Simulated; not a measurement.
# I2Tl4As6, a composed functional: a self-consistent calculation at fixed positions

Program: an electronic-structure code (development build), plane waves with its own PAW datasets. The cell is a known structure type with other elements put in, at an estimated volume. It was generated, and needn't be a real material.

## Input

Lengths are in Å, energies in eV and positions fractional. Keys for the starting density, mixing and convergence are left out.

```yaml
crystal:
  lattice:
    - [4.261827, 4.846843, 0.0]
    - [4.261827, -4.846843, 0.0]
    - [1.48487, 0.0, -7.896221]
  atoms:
    - { symbol: I, position: [0.61712, 0.87028, 0.9659] }
    - { symbol: I, position: [0.87028, 0.61712, 0.4659] }
    - { symbol: Tl, position: [0.1451, 0.8549, 0.0] }
    - { symbol: Tl, position: [0.8549, 0.1451, 0.5] }
    - { symbol: Tl, position: [0.6339, 0.3475, 0.9193] }
    - { symbol: Tl, position: [0.3475, 0.6339, 0.4193] }
    - { symbol: As, position: [0.1682, 0.0724, 0.6824] }
    - { symbol: As, position: [0.0724, 0.1682, 0.1824] }
    - { symbol: As, position: [0.0323, 0.4513, 0.961] }
    - { symbol: As, position: [0.4513, 0.0323, 0.461] }
    - { symbol: As, position: [0.4162, 0.3224, 0.2427] }
    - { symbol: As, position: [0.3224, 0.4162, 0.7427] }
kpoints:
  mp_grid: { grid: [3, 3, 3], shift: [0.0, 0.0, 0.0] }
magnetization:
  spin_polarized: false
scf:
  occupations: { method: fermi_dirac, width: 0.0622 }
  lower_state_search: "off"
hamiltonian:
  pseudopotentials: { kind: paw }
  xc: { exchange: { slater: 0.54, rpbe: 0.46 }, correlation: vwn5 }
basis:
  ecutwfc: 420
```

## Result

- Free energy: -89251.7408 eV per cell, -7437.6451 eV per atom (its zero depends on the PAW datasets)
- Energy extrapolated to zero smearing: -89251.7114 eV per cell
- Valence electrons: 176
- k-points at the start of the run: 10
- Spin: not polarised

Electrons near each atom are the smooth valence density's integral over a sphere (radii in Å: I 1.40, Tl 1.40, As 1.40). The spheres may overlap, only waves up to 11 Å⁻¹ are summed, and the values aren't ionic charges.

| Atom | Electrons |
|---|---|
| I 1 | 15.13 |
| I 2 | 15.13 |
| Tl 3 | 11.39 |
| Tl 4 | 11.39 |
| Tl 5 | 11.40 |
| Tl 6 | 11.40 |
| As 7 | 14.12 |
| As 8 | 14.12 |
| As 9 | 14.13 |
| As 10 | 14.13 |
| As 11 | 14.12 |
| As 12 | 14.12 |

Long-wave Fourier components of the smooth valence density, as its integral over the cell times exp(-iG·r), in electrons:

| h k l | d, Å | Re | Im |
|---|---|---|---|
| 0 1 0 | 6.338 | 0.51 | -23.3 |
| 1 0 0 | 6.338 | 0.51 | -23.3 |
| 0 1 1 | 5.319 | -7.83 | -2.80 |
| 1 0 1 | 5.319 | 7.83 | 2.80 |
| 1 -1 0 | 4.847 | 9.72 | 0.00 |
| 0 1 -1 | 4.636 | -3.37 | 1.18 |
| 1 0 -1 | 4.636 | 3.37 | -1.18 |
| 1 1 0 | 4.188 | -13.1 | -2.36 |
| 1 -1 1 | 4.131 | -0.56 | 7.91 |
| 1 -1 -1 | 4.131 | 0.56 | 7.91 |
| 0 0 2 | 3.948 | 31.2 | 16.5 |
| 0 1 2 | 3.583 | -7.43 | 15.6 |
| 1 0 2 | 3.583 | -7.43 | 15.6 |
| 1 1 2 | 3.181 | -28.0 | -16.4 |

This state isn't known to be the ground state.
